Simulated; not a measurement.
# Te2O6Li4, a composed functional: a self-consistent calculation at fixed positions

Program: an electronic-structure code (development build), plane waves with its own PAW datasets. The cell is a known structure type with other elements put in, at an estimated volume. It was generated, and needn't be a real material.

## Input

Lengths are in Å, energies in eV and positions fractional. Keys for the starting density, mixing and convergence are left out.

```yaml
crystal:
  lattice:
    - [0.0, 5.842054, 0.0]
    - [5.134314, -2.921027, 0.0]
    - [0.0, 0.0, -5.162026]
  atoms:
    - { symbol: Te, position: [0.1782, 0.0, 0.5] }
    - { symbol: Te, position: [0.8218, 0.0, 0.0] }
    - { symbol: O, position: [0.1315, 0.0, 0.1297] }
    - { symbol: O, position: [0.8685, 0.0, 0.6297] }
    - { symbol: Li, position: [0.5198, 0.3516, 0.9847] }
    - { symbol: Li, position: [0.4802, 0.6484, 0.4847] }
    - { symbol: Li, position: [0.1682, 0.6484, 0.9847] }
    - { symbol: Li, position: [0.8318, 0.3516, 0.4847] }
    - { symbol: O, position: [0.4695, 0.3044, 0.5914] }
    - { symbol: O, position: [0.5305, 0.6956, 0.0914] }
    - { symbol: O, position: [0.1651, 0.6956, 0.5914] }
    - { symbol: O, position: [0.8349, 0.3044, 0.0914] }
kpoints:
  mp_grid: { grid: [4, 4, 4], shift: [0.0, 0.5, 0.0] }
magnetization:
  spin_polarized: false
scf:
  occupations: { method: fermi_dirac }
  lower_state_search: "off"
hamiltonian:
  pseudopotentials: { kind: paw }
  xc: { exchange: r2scan, correlation: pbesol }
basis:
  ecutwfc: 500
```

## Result

- Free energy: -18248.4234 eV per cell, -1520.7020 eV per atom (its zero depends on the PAW datasets)
- Energy extrapolated to zero smearing: -18248.4227 eV per cell
- Valence electrons: 80
- k-points at the start of the run: 18
- Spin: not polarised

Electrons near each atom are the smooth valence density's integral over a sphere (radii in Å: Te 1.40, O 0.95, Li 1.40). The spheres may overlap, only waves up to 11 Å⁻¹ are summed, and the values aren't ionic charges.

| Atom | Electrons |
|---|---|
| Te 1 | 15.24 |
| Te 2 | 15.24 |
| O 3 | 5.89 |
| O 4 | 5.89 |
| Li 5 | 2.99 |
| Li 6 | 2.99 |
| Li 7 | 2.99 |
| Li 8 | 2.99 |
| O 9 | 5.83 |
| O 10 | 5.83 |
| O 11 | 5.83 |
| O 12 | 5.83 |

Long-wave Fourier components of the smooth valence density, as its integral over the cell times exp(-iG·r), in electrons:

| h k l | d, Å | Re | Im |
|---|---|---|---|
| 0 1 0 | 5.134 | 23.2 | 0.00 |
| 1 0 0 | 5.078 | 10.8 | 0.00 |
| 1 -1 0 | 5.078 | 10.8 | 0.00 |
| 1 0 1 | 3.620 | 0.73 | 19.9 |
| 1 0 -1 | 3.620 | -0.73 | 19.9 |
| 1 -1 1 | 3.620 | 0.73 | 19.9 |
| 1 -1 -1 | 3.620 | -0.73 | 19.9 |
| 1 1 0 | 2.953 | 25.3 | 0.00 |
| 1 -2 0 | 2.953 | 25.3 | 0.00 |
| 2 -1 0 | 2.921 | -26.7 | 0.00 |
| 0 0 2 | 2.581 | 29.1 | -21.7 |
| 0 2 0 | 2.567 | 9.47 | 0.00 |
| 1 1 1 | 2.563 | -12.7 | 3.94 |
| 1 1 -1 | 2.563 | 12.7 | 3.94 |

This state isn't known to be the ground state.
